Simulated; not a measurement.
# Se3Tl4, PBE: a self-consistent calculation at fixed positions

Program: an electronic-structure code (development build), plane waves with its own PAW datasets. The cell is a crystal's, with a point defect. It was generated, and needn't be a real material.

## Input

Lengths are in Å, energies in eV and positions fractional. Keys for the starting density, mixing and convergence are left out.

```yaml
crystal:
  lattice:
    - [-3.039764, 6.197505, 3.154742]
    - [3.050212, -2.983133, 6.088692]
    - [3.074686, 3.094492, 0.043443]
  atoms:
    - { symbol: Se, position: [0.113593, 0.128193, 0.421128] }
    - { symbol: Se, position: [0.17464, 0.693462, 0.931749] }
    - { symbol: Se, position: [0.658484, 0.921107, 0.164509] }
    - { symbol: Tl, position: [0.969923, 0.026738, 0.063254] }
    - { symbol: Tl, position: [0.011419, 0.452274, 0.517611] }
    - { symbol: Tl, position: [0.457961, 0.764968, 0.708166] }
    - { symbol: Tl, position: [0.487514, 0.228592, 0.237165] }
kpoints:
  mp_grid: { grid: [3, 3, 4], shift: [0.5, 0.5, 0.0] }
magnetization:
  spin_polarized: false
scf:
  occupations: { method: fermi_dirac }
  lower_state_search: "off"
hamiltonian:
  pseudopotentials: { kind: paw }
  xc: pbe
basis:
  ecutwfc: 420
```

## Result

- Free energy: -62178.4285 eV per cell, -8882.6326 eV per atom (its zero depends on the PAW datasets)
- Energy extrapolated to zero smearing: -62178.3772 eV per cell
- Valence electrons: 100
- k-points at the start of the run: 19
- Spin: not polarised

Electrons near each atom are the smooth valence density's integral over a sphere (radii in Å: Se 1.40, Tl 1.40). The spheres may overlap, only waves up to 11 Å⁻¹ are summed, and the values aren't ionic charges.

| Atom | Electrons |
|---|---|
| Se 1 | 15.39 |
| Se 2 | 15.54 |
| Se 3 | 15.30 |
| Tl 4 | 11.72 |
| Tl 5 | 11.29 |
| Tl 6 | 11.76 |
| Tl 7 | 11.27 |

Long-wave Fourier components of the smooth valence density, as its integral over the cell times exp(-iG·r), in electrons:

| h k l | d, Å | Re | Im |
|---|---|---|---|
| 0 1 0 | 7.335 | 21.1 | 5.05 |
| 1 0 0 | 7.141 | 10.1 | -12.9 |
| 1 -1 0 | 5.592 | -5.30 | 20.4 |
| 1 1 0 | 4.745 | -2.16 | 0.90 |
| 1 0 1 | 4.191 | 6.20 | 7.29 |
| 0 0 1 | 4.152 | 4.66 | -14.6 |
| 0 1 1 | 3.713 | -11.0 | 0.04 |
| 1 -1 1 | 3.692 | -10.1 | -15.3 |
| 0 2 0 | 3.667 | -4.57 | -8.66 |
| 1 1 1 | 3.588 | 27.9 | 37.6 |
| 2 0 0 | 3.570 | 20.3 | -25.7 |
| 0 1 -1 | 3.521 | 28.9 | 38.1 |
| 1 -2 0 | 3.502 | 43.3 | 32.9 |
| 2 -1 0 | 3.438 | -2.47 | 4.70 |

This state isn't known to be the ground state.
